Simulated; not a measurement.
# Sr2NBr, a composed functional: a self-consistent calculation at fixed positions

Program: an electronic-structure code (development build), plane waves with its own PAW datasets. The cell is a slab in vacuum. It was generated, and needn't be a real material.

## Input

Lengths are in Å, energies in eV and positions fractional. Keys for the starting density, mixing and convergence are left out.

```yaml
crystal:
  lattice:
    - [3.858399, 0.0, 0.0]
    - [1.861223, -7.308123, 0.0]
    - [0.0, 0.0, 19.55044496]
  atoms:
    - { symbol: Sr, position: [0.398659, 0.329374, 0.4737091] }
    - { symbol: Sr, position: [0.187058, 0.724868, 0.56522729] }
    - { symbol: "N", position: [0.783659, 0.541385, 0.52030216] }
    - { symbol: Br, position: [0.051709, 0.004995, 0.43477271] }
kpoints:
  mp_grid: { grid: [5, 3, 1], shift: [0.5, 0.5, 0.0] }
magnetization:
  spin_polarized: false
scf:
  occupations: { method: fermi_dirac }
  lower_state_search: "off"
hamiltonian:
  pseudopotentials: { kind: paw }
  xc:
    exchange: { pbe: { weight: 1.0, kappa: 0.52, mu: 0.1143 } }
    correlation: { pbe: { weight: 1.0, beta: 0.0451 } }
efield:
  axis: 3
  dipole_correction: true
basis:
  ecutwfc: 420
```

## Result

- Free energy: -10078.6363 eV per cell, -2519.6591 eV per atom (its zero depends on the PAW datasets)
- Energy extrapolated to zero smearing: -10078.6242 eV per cell
- Valence electrons: 32
- k-points at the start of the run: 8
- Spin: not polarised

Electrons near each atom are the smooth valence density's integral over a sphere (radii in Å: Sr 1.40, N 1.02, Br 1.40). The spheres may overlap, only waves up to 11 Å⁻¹ are summed, and the values aren't ionic charges.

| Atom | Electrons |
|---|---|
| Sr 1 | 8.03 |
| Sr 2 | 8.10 |
| N 3 | 4.55 |
| Br 4 | 6.05 |

Long-wave Fourier components of the smooth valence density, as its integral over the cell times exp(-iG·r), in electrons:

| h k l | d, Å | Re | Im |
|---|---|---|---|
| 0 0 1 | 19.550 | -29.9 | 0.12 |
| 0 0 2 | 9.775 | 24.1 | -0.15 |
| 0 1 0 | 7.308 | -4.04 | 2.04 |
| 0 1 1 | 6.846 | -0.16 | -4.54 |
| 0 1 -1 | 6.846 | 8.82 | 1.59 |
| 0 0 3 | 6.517 | -16.5 | 0.08 |
| 0 1 2 | 5.853 | 2.97 | 5.25 |
| 0 1 -2 | 5.853 | -13.1 | -5.32 |
| 0 0 4 | 4.888 | 8.95 | 0.08 |
| 0 1 3 | 4.864 | -4.17 | -4.19 |
| 0 1 -3 | 4.864 | 15.8 | 8.14 |
| 0 1 4 | 4.063 | 4.03 | 1.96 |
| 0 1 -4 | 4.063 | -16.5 | -9.48 |
| 0 0 5 | 3.910 | -2.85 | -0.34 |

This state isn't known to be the ground state.
